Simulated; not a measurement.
# O6Ba2Te2, BLYP: a self-consistent calculation at fixed positions

Program: an electronic-structure code (development build), plane waves with its own PAW datasets. The cell is strained, with displaced atoms. It was generated, and needn't be a real material.

## Input

Lengths are in Å, energies in eV and positions fractional. Keys for the starting density, mixing and convergence are left out.

```yaml
crystal:
  lattice:
    - [4.784436, -0.031403, 0.017766]
    - [-0.040282, 6.166278, -0.040875]
    - [-2.045177, -0.033278, 7.017061]
  atoms:
    - { symbol: O, position: [0.192686, 0.994355, 0.331726] }
    - { symbol: O, position: [0.835116, 0.509954, 0.679884] }
    - { symbol: O, position: [0.803413, 0.996198, 0.686748] }
    - { symbol: O, position: [0.170537, 0.501764, 0.324836] }
    - { symbol: O, position: [0.663237, 0.266119, 0.128459] }
    - { symbol: O, position: [0.360915, 0.745958, 0.890788] }
    - { symbol: Ba, position: [0.33485, 0.246877, 0.675258] }
    - { symbol: Ba, position: [0.670453, 0.756579, 0.298547] }
    - { symbol: Te, position: [0.056069, 0.229345, 0.139108] }
    - { symbol: Te, position: [0.948522, 0.740936, 0.850457] }
kpoints:
  mp_grid: { grid: [4, 3, 3], shift: [0.0, 0.0, 0.0] }
magnetization:
  spin_polarized: false
scf:
  occupations: { method: fermi_dirac }
  lower_state_search: "off"
hamiltonian:
  pseudopotentials: { kind: paw }
  xc: blyp
basis:
  ecutwfc: 420
```

## Result

- Free energy: -29351.0995 eV per cell, -2935.1099 eV per atom (its zero depends on the PAW datasets)
- Energy extrapolated to zero smearing: -29351.0995 eV per cell
- Valence electrons: 88
- k-points at the start of the run: 19
- Spin: not polarised

Electrons near each atom are the smooth valence density's integral over a sphere (radii in Å: O 0.95, Ba 1.40, Te 1.40). The spheres may overlap, only waves up to 11 Å⁻¹ are summed, and the values aren't ionic charges.

| Atom | Electrons |
|---|---|
| O 1 | 5.61 |
| O 2 | 5.70 |
| O 3 | 5.61 |
| O 4 | 5.55 |
| O 5 | 5.65 |
| O 6 | 5.64 |
| Ba 7 | 7.30 |
| Ba 8 | 7.31 |
| Te 9 | 14.33 |
| Te 10 | 14.61 |

Long-wave Fourier components of the smooth valence density, as the integral over the cell of the density times exp(-iG·r), in electrons:

| h k l | d, Å | Re | Im |
|---|---|---|---|
| 0 0 1 | 7.024 | 9.62 | -0.09 |
| 0 1 0 | 6.165 | 0.69 | 0.92 |
| 0 1 -1 | 4.664 | 15.4 | 1.84 |
| 0 1 1 | 4.604 | -15.4 | -0.76 |
| 1 0 0 | 4.598 | 19.6 | 0.19 |
| 1 0 -1 | 4.452 | 15.9 | 0.45 |
| 1 -1 0 | 3.715 | 6.73 | -0.71 |
| 1 1 0 | 3.657 | -7.80 | -0.82 |
| 1 -1 -1 | 3.622 | -18.1 | 2.14 |
| 1 1 -1 | 3.597 | 22.9 | 0.53 |
| 0 0 2 | 3.512 | -22.4 | -0.53 |
| 1 0 1 | 3.436 | -3.26 | 1.25 |
| 1 0 -2 | 3.259 | -17.0 | -3.17 |
| 0 2 0 | 3.083 | -16.4 | -2.80 |

This state isn't known to be the ground state.
